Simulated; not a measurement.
# I6B2, revPBE: a self-consistent calculation at fixed positions

Program: an electronic-structure code (development build), plane waves with its own PAW datasets. The cell is a known structure type with other elements put in, then strained and with its atoms displaced. It was generated, and needn't be a real material.

## Input

Lengths are in Å, energies in eV and positions fractional. Keys for the starting density, mixing and convergence are left out.

```yaml
crystal:
  lattice:
    - [7.386408, -0.021329, 0.022445]
    - [-3.711675, 6.256541, 0.046712]
    - [0.02405, 0.071679, 7.921581]
  atoms:
    - { symbol: I, position: [0.331837, 0.007336, 0.249339] }
    - { symbol: I, position: [0.317339, 0.334635, 0.764911] }
    - { symbol: I, position: [0.989605, 0.345652, 0.250339] }
    - { symbol: I, position: [0.648622, 0.973156, 0.750224] }
    - { symbol: I, position: [0.678085, 0.664416, 0.254289] }
    - { symbol: I, position: [0.964414, 0.654545, 0.739964] }
    - { symbol: B, position: [0.344152, 0.661433, 0.25548] }
    - { symbol: B, position: [0.69962, 0.348674, 0.744701] }
kpoints:
  mp_grid: { grid: [3, 3, 3], shift: [0.5, 0.5, 0.5] }
magnetization:
  spin_polarized: false
scf:
  occupations: { method: fermi_dirac }
  lower_state_search: "off"
hamiltonian:
  pseudopotentials: { kind: paw }
  xc: revpbe
basis:
  ecutwfc: 420
```

## Result

- Free energy: -45426.9046 eV per cell, -5678.3631 eV per atom (its zero depends on the PAW datasets)
- Energy extrapolated to zero smearing: -45426.9042 eV per cell
- Valence electrons: 108
- k-points at the start of the run: 14
- Spin: not polarised

Electrons near each atom are the smooth valence density's integral over a sphere (radii in Å: I 1.40, B 1.15). The spheres may overlap, only waves up to 11 Å⁻¹ are summed, and the values aren't ionic charges.

| Atom | Electrons |
|---|---|
| I 1 | 14.98 |
| I 2 | 14.98 |
| I 3 | 14.99 |
| I 4 | 14.97 |
| I 5 | 14.98 |
| I 6 | 15.13 |
| B 7 | 2.08 |
| B 8 | 2.27 |

Long-wave Fourier components of the smooth valence density, as its integral over the cell times exp(-iG·r), in electrons:

| h k l | d, Å | Re | Im |
|---|---|---|---|
| 0 0 1 | 7.920 | -0.06 | -0.08 |
| 1 -1 0 | 6.374 | -0.75 | -1.48 |
| 1 0 0 | 6.341 | -1.61 | 3.29 |
| 0 1 0 | 6.245 | -4.94 | 1.69 |
| 1 0 1 | 4.986 | -5.20 | -2.73 |
| 1 -1 -1 | 4.976 | 1.46 | -2.16 |
| 1 -1 1 | 4.956 | 1.09 | 3.94 |
| 0 1 1 | 4.948 | 1.74 | -2.28 |
| 1 0 -1 | 4.915 | 2.71 | -0.76 |
| 0 1 -1 | 4.861 | -1.32 | -1.91 |
| 0 0 2 | 3.960 | -76.6 | 1.39 |
| 2 -1 0 | 3.693 | -26.4 | -4.41 |
| 1 -2 0 | 3.636 | -29.0 | -1.19 |
| 1 1 0 | 3.618 | -39.2 | -4.66 |

This state isn't known to be the ground state.
